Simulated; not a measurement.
# Ni3Zn3Li3, r2SCAN: a self-consistent calculation at fixed positions

Program: an electronic-structure code (development build), plane waves with its own PAW datasets. The cell is a known structure type with other elements put in, then strained and with its atoms displaced. It was generated, and needn't be a real material.

## Input

Lengths are in Å, energies in eV and positions fractional. Keys for the starting density, mixing and convergence are left out.

```yaml
crystal:
  lattice:
    - [1.859661, 3.371713, -0.09902]
    - [-2.161999, 3.546268, -0.092754]
    - [-0.013719, -0.242416, 8.659808]
  atoms:
    - { symbol: Ni, position: [0.009761, 0.000699, 0.003253] }
    - { symbol: Zn, position: [0.034584, 0.956444, 0.279708] }
    - { symbol: Zn, position: [0.970431, 0.059099, 0.707873] }
    - { symbol: Li, position: [0.321612, 0.308087, 0.489991] }
    - { symbol: Zn, position: [0.694355, 0.618039, 0.002968] }
    - { symbol: Li, position: [0.334523, 0.353838, 0.163429] }
    - { symbol: Li, position: [0.334137, 0.33317, 0.836159] }
    - { symbol: Ni, position: [0.635324, 0.66846, 0.359947] }
    - { symbol: Ni, position: [0.660596, 0.627813, 0.635239] }
kpoints:
  mp_grid: { grid: [5, 5, 2], shift: [0.5, 0.5, 0.0] }
magnetization:
  spin_polarized: false
scf:
  occupations: { method: fermi_dirac }
  lower_state_search: "off"
hamiltonian:
  pseudopotentials: { kind: paw }
  xc: r2scan
basis:
  ecutwfc: 500
```

## Result

- Free energy: -28127.3180 eV per cell, -3125.2576 eV per atom (its zero depends on the PAW datasets)
- Energy extrapolated to zero smearing: -28127.2473 eV per cell
- Valence electrons: 99
- k-points at the start of the run: 26
- Spin: not polarised

Electrons near each atom are the smooth valence density's integral over a sphere (radii in Å: Ni 1.38, Zn 1.40, Li 1.40). The spheres may overlap, only waves up to 11 Å⁻¹ are summed, and the values aren't ionic charges.

| Atom | Electrons |
|---|---|
| Ni 1 | 17.79 |
| Zn 2 | 11.60 |
| Zn 3 | 11.51 |
| Li 4 | 2.90 |
| Zn 5 | 11.50 |
| Li 6 | 3.08 |
| Li 7 | 3.01 |
| Ni 8 | 17.72 |
| Ni 9 | 17.64 |

Long-wave Fourier components of the smooth valence density, as its integral over the cell times exp(-iG·r), in electrons:

| h k l | d, Å | Re | Im |
|---|---|---|---|
| 0 0 1 | 8.650 | 1.24 | -1.28 |
| 0 0 2 | 4.325 | 2.94 | -2.28 |
| 0 1 0 | 3.605 | 4.93 | 23.4 |
| 1 1 0 | 3.445 | 17.6 | -33.2 |
| 0 1 -1 | 3.355 | 7.04 | -5.81 |
| 1 0 0 | 3.342 | 8.78 | 24.8 |
| 0 1 1 | 3.301 | 22.0 | -10.7 |
| 1 1 -1 | 3.264 | 10.4 | 8.82 |
| 1 0 -1 | 3.152 | 22.0 | -8.53 |
| 1 1 1 | 3.141 | 14.4 | 9.56 |
| 1 0 1 | 3.083 | 13.5 | -5.93 |
| 0 0 3 | 2.883 | 49.2 | 0.60 |
| 0 1 -2 | 2.801 | -0.24 | 0.69 |
| 1 1 -2 | 2.771 | -1.84 | -0.71 |

This state isn't known to be the ground state.
